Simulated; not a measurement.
# S2K3RbO8, r2SCAN: a self-consistent calculation at fixed positions

Program: an electronic-structure code (development build), plane waves with its own PAW datasets. The cell is a known structure type with other elements put in, at an estimated volume. It was generated, and needn't be a real material.

## Input

Lengths are in Å, energies in eV and positions fractional. Keys for the starting density, mixing and convergence are left out.

```yaml
crystal:
  lattice:
    - [6.006796, 0.0, 0.0]
    - [-3.003398, 5.202042, 0.0]
    - [0.0, 0.0, 7.680887]
  atoms:
    - { symbol: S, position: [0.3333, 0.6667, 0.27241] }
    - { symbol: S, position: [0.6667, 0.3333, 0.72759] }
    - { symbol: K, position: [0.3333, 0.6667, 0.824] }
    - { symbol: K, position: [0.6667, 0.3333, 0.176] }
    - { symbol: K, position: [0.0, 0.0, 0.5] }
    - { symbol: Rb, position: [0.0, 0.0, 0.0] }
    - { symbol: O, position: [0.3333, 0.6667, 0.4852] }
    - { symbol: O, position: [0.6667, 0.3333, 0.5148] }
    - { symbol: O, position: [0.1842, 0.3685, 0.1965] }
    - { symbol: O, position: [0.6315, 0.8157, 0.1965] }
    - { symbol: O, position: [0.1843, 0.8158, 0.1965] }
    - { symbol: O, position: [0.3685, 0.1842, 0.8035] }
    - { symbol: O, position: [0.8157, 0.6315, 0.8035] }
    - { symbol: O, position: [0.8158, 0.1843, 0.8035] }
kpoints:
  mp_grid: { grid: [4, 4, 3], shift: [0.0, 0.0, 0.0] }
magnetization:
  spin_polarized: false
scf:
  occupations: { method: fermi_dirac, width: 0.0525 }
  lower_state_search: "off"
hamiltonian:
  pseudopotentials: { kind: paw }
  xc: r2scan
basis:
  ecutwfc: 500
```

## Result

- Free energy: -14267.8733 eV per cell, -1019.1338 eV per atom (its zero depends on the PAW datasets)
- Energy extrapolated to zero smearing: -14267.8733 eV per cell
- Valence electrons: 96
- k-points at the start of the run: 17
- Spin: not polarised

Electrons near each atom are the smooth valence density's integral over a sphere (radii in Å: S 1.32, K 1.40, Rb 1.40, O 0.95). The spheres may overlap, only waves up to 11 Å⁻¹ are summed, and the values aren't ionic charges.

| Atom | Electrons |
|---|---|
| S 1 | 7.35 |
| S 2 | 7.35 |
| K 3 | 7.82 |
| K 4 | 7.82 |
| K 5 | 7.79 |
| Rb 6 | 7.67 |
| O 7 | 5.69 |
| O 8 | 5.69 |
| O 9 | 5.71 |
| O 10 | 5.71 |
| O 11 | 5.71 |
| O 12 | 5.71 |
| O 13 | 5.71 |
| O 14 | 5.71 |

Long-wave Fourier components of the smooth valence density, as its integral over the cell times exp(-iG·r), in electrons:

| h k l | d, Å | Re | Im |
|---|---|---|---|
| 0 0 1 | 7.681 | 5.43 | 0.00 |
| 0 1 0 | 5.202 | -1.59 | 0.00 |
| 1 0 0 | 5.202 | -1.59 | 0.00 |
| 1 -1 0 | 5.202 | -1.60 | 0.00 |
| 0 1 1 | 4.307 | 10.7 | 0.00 |
| 0 1 -1 | 4.307 | -5.04 | 0.00 |
| 1 0 1 | 4.307 | -5.04 | 0.00 |
| 1 0 -1 | 4.307 | 10.7 | 0.00 |
| 1 -1 1 | 4.307 | 10.7 | 0.00 |
| 1 -1 -1 | 4.307 | -5.04 | 0.00 |
| 0 0 2 | 3.840 | -15.5 | 0.00 |
| 0 1 2 | 3.090 | 5.89 | 0.00 |
| 0 1 -2 | 3.090 | 12.9 | 0.00 |
| 1 0 2 | 3.090 | 12.9 | 0.00 |

This state isn't known to be the ground state.
